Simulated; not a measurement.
# As2K6, a composed functional: a self-consistent calculation at fixed positions

Program: an electronic-structure code (development build), plane waves with its own PAW datasets. The cell is strained, with displaced atoms. It was generated, and needn't be a real material.

## Input

Lengths are in Å, energies in eV and positions fractional. Keys for the starting density, mixing and convergence are left out.

```yaml
crystal:
  lattice:
    - [5.694733, -0.155739, -0.073682]
    - [-2.982241, 4.935216, 0.19827]
    - [-0.130262, 0.32954, 10.243531]
  atoms:
    - { symbol: As, position: [0.305651, 0.65869, 0.274918] }
    - { symbol: As, position: [0.675036, 0.423625, 0.706856] }
    - { symbol: K, position: [0.995992, 0.036121, 0.217927] }
    - { symbol: K, position: [0.048398, 0.052258, 0.764013] }
    - { symbol: K, position: [0.376711, 0.659141, 0.596548] }
    - { symbol: K, position: [0.595336, 0.362676, 0.05025] }
    - { symbol: K, position: [0.364353, 0.712358, 0.92004] }
    - { symbol: K, position: [0.620927, 0.268133, 0.406378] }
kpoints:
  mp_grid: { grid: [2, 2, 1], shift: [0, 0, 0] }
magnetization:
  spin_polarized: false
scf:
  occupations: { method: fermi_dirac, width: 0.0347 }
hamiltonian:
  pseudopotentials: { kind: paw }
  xc:
    exchange: hjs_pbesol
    correlation: pbesol
    exx: { coeff: 0.322, omega: 0.168 }
basis:
  ecutwfc: 420
```

## Result

The hybrid ran on the mesh above. Its free energy and density were then corrected to a 4×4×2 mesh, by adding the change that a PBEsol run showed between the two meshes.

- Free energy: -18814.8665 eV per cell, -2351.8583 eV per atom (its zero depends on the PAW datasets)
- Valence electrons: 84
- k-points at the start of the run: 4
- Spin: not polarised

Electrons near each atom are the smooth valence density's integral over a sphere (radii in Å: As 1.40, K 1.40). The spheres may overlap, only waves up to 11 Å⁻¹ are summed, and the values aren't ionic charges.

| Atom | Electrons |
|---|---|
| As 1 | 13.90 |
| As 2 | 13.97 |
| K 3 | 7.87 |
| K 4 | 7.89 |
| K 5 | 7.89 |
| K 6 | 7.84 |
| K 7 | 7.84 |
| K 8 | 7.85 |

Long-wave Fourier components of the smooth valence density, as its integral over the cell times exp(-iG·r), in electrons:

| h k l | d, Å | Re | Im |
|---|---|---|---|
| 0 0 1 | 10.225 | -2.43 | 1.28 |
| 0 0 2 | 5.112 | -23.1 | -2.63 |
| 1 -1 0 | 5.024 | -3.39 | -0.81 |
| 0 1 0 | 4.844 | -16.1 | 1.62 |
| 1 0 0 | 4.793 | -17.0 | -3.80 |
| 1 -1 -1 | 4.608 | -7.65 | -7.42 |
| 0 1 1 | 4.491 | 9.33 | -4.00 |
| 1 -1 1 | 4.416 | 17.1 | 6.83 |
| 1 0 1 | 4.361 | -8.75 | -3.94 |
| 1 0 -1 | 4.319 | 14.5 | -0.20 |
| 0 1 -1 | 4.273 | -1.39 | 6.19 |
| 1 -1 -2 | 3.683 | -1.77 | 6.34 |
| 0 1 2 | 3.635 | -4.60 | 2.93 |
| 1 0 2 | 3.519 | -4.87 | 3.10 |

This state isn't known to be the ground state.
